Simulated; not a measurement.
# SbY, r2SCAN: a self-consistent calculation at fixed positions

Program: an electronic-structure code (development build), plane waves with its own PAW datasets. The cell is a known structure type with other elements put in, at an estimated volume. It was generated, and needn't be a real material.

## Input

Lengths are in Å, energies in eV and positions fractional. Keys for the starting density, mixing and convergence are left out.

```yaml
crystal:
  lattice:
    - [0.0, 3.033238, 3.033238]
    - [3.033238, 0.0, 3.033238]
    - [3.033238, 3.033238, 0.0]
  atoms:
    - { symbol: Sb, position: [0.0, 0.0, 0.0] }
    - { symbol: "Y", position: [0.5, 0.5, 0.5] }
kpoints:
  mp_grid: { grid: [5, 5, 5], shift: [0.0, 0.0, 0.0] }
magnetization:
  spin_polarized: false
scf:
  occupations: { method: tetrahedron }
  lower_state_search: "off"
hamiltonian:
  pseudopotentials: { kind: paw }
  xc: r2scan
basis:
  ecutwfc: 500
```

## Result

- Free energy: -10361.5766 eV per cell, -5180.7883 eV per atom (its zero depends on the PAW datasets)
- Valence electrons: 26
- k-points at the start of the run: 10
- Spin: not polarised

Electrons near each atom are the smooth valence density's integral over a sphere (radii in Å: Sb 1.40, Y 1.40). The spheres may overlap, only waves up to 11 Å⁻¹ are summed, and the values aren't ionic charges.

| Atom | Electrons |
|---|---|
| Sb 1 | 13.42 |
| Y 2 | 8.84 |

Long-wave Fourier components of the smooth valence density, as its integral over the cell times exp(-iG·r), in electrons:

| h k l | d, Å | Re | Im |
|---|---|---|---|
| 1 1 1 | 3.502 | 4.00 | 0.00 |
| 0 1 0 | 3.502 | 4.00 | 0.00 |
| 1 0 0 | 3.502 | 4.00 | 0.00 |
| 0 0 1 | 3.502 | 4.00 | 0.00 |
| 0 1 1 | 3.033 | 14.3 | 0.00 |
| 1 0 1 | 3.033 | 14.3 | 0.00 |
| 1 1 0 | 3.033 | 14.3 | 0.00 |
| 0 1 -1 | 2.145 | 9.55 | 0.00 |
| 1 0 -1 | 2.145 | 9.55 | 0.00 |
| 1 1 2 | 2.145 | 9.55 | 0.00 |
| 1 2 1 | 2.145 | 9.55 | 0.00 |
| 1 -1 0 | 2.145 | 9.55 | 0.00 |
| 2 1 1 | 2.145 | 9.55 | 0.00 |
| 0 1 2 | 1.829 | 2.78 | 0.00 |

This state isn't known to be the ground state.
